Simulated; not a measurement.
# Cd3Y3Mg3, a composed functional: a self-consistent calculation at fixed positions

Program: an electronic-structure code (development build), plane waves with its own PAW datasets. The cell is a known structure type with other elements put in, then strained and with its atoms displaced. It was generated, and needn't be a real material.

## Input

Lengths are in Å, energies in eV and positions fractional. Keys for the starting density, mixing and convergence are left out.

```yaml
crystal:
  lattice:
    - [3.547377, 6.145499, -0.024891]
    - [-3.466404, 6.098749, -0.004392]
    - [-0.01256, -0.010359, 4.312263]
  atoms:
    - { symbol: Cd, position: [0.318633, 0.34821, 0.447725] }
    - { symbol: Cd, position: [0.639651, 0.695739, 0.551571] }
    - { symbol: "Y", position: [0.575601, 0.433509, 0.994047] }
    - { symbol: "Y", position: [0.448979, 0.009046, 0.030103] }
    - { symbol: "Y", position: [0.001213, 0.587493, 0.02975] }
    - { symbol: Cd, position: [0.002662, 0.026526, 0.982294] }
    - { symbol: Mg, position: [0.189762, 0.777463, 0.555009] }
    - { symbol: Mg, position: [0.739469, 0.038205, 0.496958] }
    - { symbol: Mg, position: [0.015472, 0.209176, 0.533778] }
kpoints:
  mp_grid: { grid: [2, 2, 3], shift: [0, 0, 0] }
magnetization:
  spin_polarized: false
scf:
  occupations: { method: fermi_dirac }
hamiltonian:
  pseudopotentials: { kind: paw }
  xc: { preset: r2scan0, exx: 0.383 }
basis:
  ecutwfc: 500
```

## Result

The hybrid ran on the mesh above. Its free energy and density were then corrected to a 3×3×4 mesh, by adding the change that an r2SCAN run showed between the two meshes.

- Free energy: -42157.9497 eV per cell, -4684.2166 eV per atom (its zero depends on the PAW datasets)
- Valence electrons: 123
- k-points at the start of the run: 8
- Spin: not polarised

Electrons near each atom are the smooth valence density's integral over a sphere (radii in Å: Cd 1.40, Y 1.40, Mg 1.40). The spheres may overlap, only waves up to 11 Å⁻¹ are summed, and the values aren't ionic charges.

| Atom | Electrons |
|---|---|
| Cd 1 | 19.23 |
| Cd 2 | 19.08 |
| Y 3 | 8.86 |
| Y 4 | 8.92 |
| Y 5 | 8.86 |
| Cd 6 | 19.22 |
| Mg 7 | 9.31 |
| Mg 8 | 9.29 |
| Mg 9 | 9.33 |

Long-wave Fourier components of the smooth valence density, as its integral over the cell times exp(-iG·r), in electrons:

| h k l | d, Å | Re | Im |
|---|---|---|---|
| 1 1 0 | 6.122 | 4.04 | 0.58 |
| 1 0 0 | 6.121 | 3.18 | -1.89 |
| 0 1 0 | 6.051 | 7.06 | -2.16 |
| 0 0 1 | 4.312 | -17.0 | 3.62 |
| 2 1 0 | 3.548 | 36.1 | -2.60 |
| 1 0 -1 | 3.538 | 20.8 | -0.65 |
| 1 1 -1 | 3.533 | 4.27 | -9.89 |
| 1 1 1 | 3.518 | 24.5 | 3.52 |
| 0 1 1 | 3.516 | 3.52 | 1.22 |
| 1 0 1 | 3.513 | 9.14 | 5.31 |
| 0 1 -1 | 3.507 | 20.6 | -5.12 |
| 1 2 0 | 3.507 | 30.3 | -6.80 |
| 1 -1 0 | 3.507 | 30.0 | 10.4 |
| 2 2 0 | 3.061 | 4.48 | -4.36 |

This state isn't known to be the ground state.
